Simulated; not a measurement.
# Nd2Ru4, PBE: a self-consistent calculation at fixed positions

Program: an electronic-structure code (development build), plane waves with its own PAW datasets. The cell is a known structure type with other elements put in, then strained and with its atoms displaced. It was generated, and needn't be a real material.

## Input

Lengths are in Å, energies in eV and positions fractional. Keys for the starting density, mixing and convergence are left out.

```yaml
crystal:
  lattice:
    - [-0.000433, 3.882131, 3.87925]
    - [3.882792, -0.000834, 3.879651]
    - [3.876754, 3.876494, 0.005204]
  atoms:
    - { symbol: Nd, position: [0.015767, 0.997474, 0.989748] }
    - { symbol: Nd, position: [0.254793, 0.248381, 0.256819] }
    - { symbol: Ru, position: [0.618205, 0.628565, 0.625398] }
    - { symbol: Ru, position: [0.132394, 0.631321, 0.618221] }
    - { symbol: Ru, position: [0.615017, 0.619217, 0.136918] }
    - { symbol: Ru, position: [0.630876, 0.125719, 0.621002] }
kpoints:
  mp_grid: { grid: [4, 4, 4], shift: [0.0, 0.0, 0.5] }
magnetization:
  spin_polarized: false
scf:
  occupations: { method: fermi_dirac }
  lower_state_search: "off"
hamiltonian:
  pseudopotentials: { kind: paw }
  xc: pbe
basis:
  ecutwfc: 420
```

## Result

- Free energy: -38174.9595 eV per cell, -6362.4933 eV per atom (its zero depends on the PAW datasets)
- Energy extrapolated to zero smearing: -38174.4276 eV per cell
- Valence electrons: 92
- k-points at the start of the run: 32
- Spin: not polarised

Electrons near each atom are the smooth valence density's integral over a sphere (radii in Å: Nd 1.40, Ru 1.40). The spheres may overlap, only waves up to 11 Å⁻¹ are summed, and the values aren't ionic charges.

| Atom | Electrons |
|---|---|
| Nd 1 | 11.60 |
| Nd 2 | 11.60 |
| Ru 3 | 15.08 |
| Ru 4 | 15.09 |
| Ru 5 | 15.08 |
| Ru 6 | 15.08 |

Long-wave Fourier components of the smooth valence density, as its integral over the cell times exp(-iG·r), in electrons:

| h k l | d, Å | Re | Im |
|---|---|---|---|
| 0 1 0 | 4.482 | -7.92 | 8.55 |
| 1 0 0 | 4.481 | -9.57 | 6.22 |
| 1 1 1 | 4.480 | -8.08 | -7.94 |
| 0 0 1 | 4.472 | -9.91 | 7.61 |
| 0 1 1 | 3.880 | -0.07 | 0.97 |
| 1 0 1 | 3.880 | 0.54 | 0.34 |
| 1 1 0 | 3.877 | 2.87 | -0.54 |
| 1 -1 0 | 2.746 | 11.3 | 0.26 |
| 1 2 1 | 2.744 | 11.3 | -0.30 |
| 2 1 1 | 2.744 | 11.3 | -0.66 |
| 1 1 2 | 2.741 | 11.4 | 0.04 |
| 0 1 -1 | 2.741 | 11.4 | -1.60 |
| 1 0 -1 | 2.740 | 11.4 | -1.45 |
| 0 2 1 | 2.341 | 15.2 | 14.8 |

This state isn't known to be the ground state.
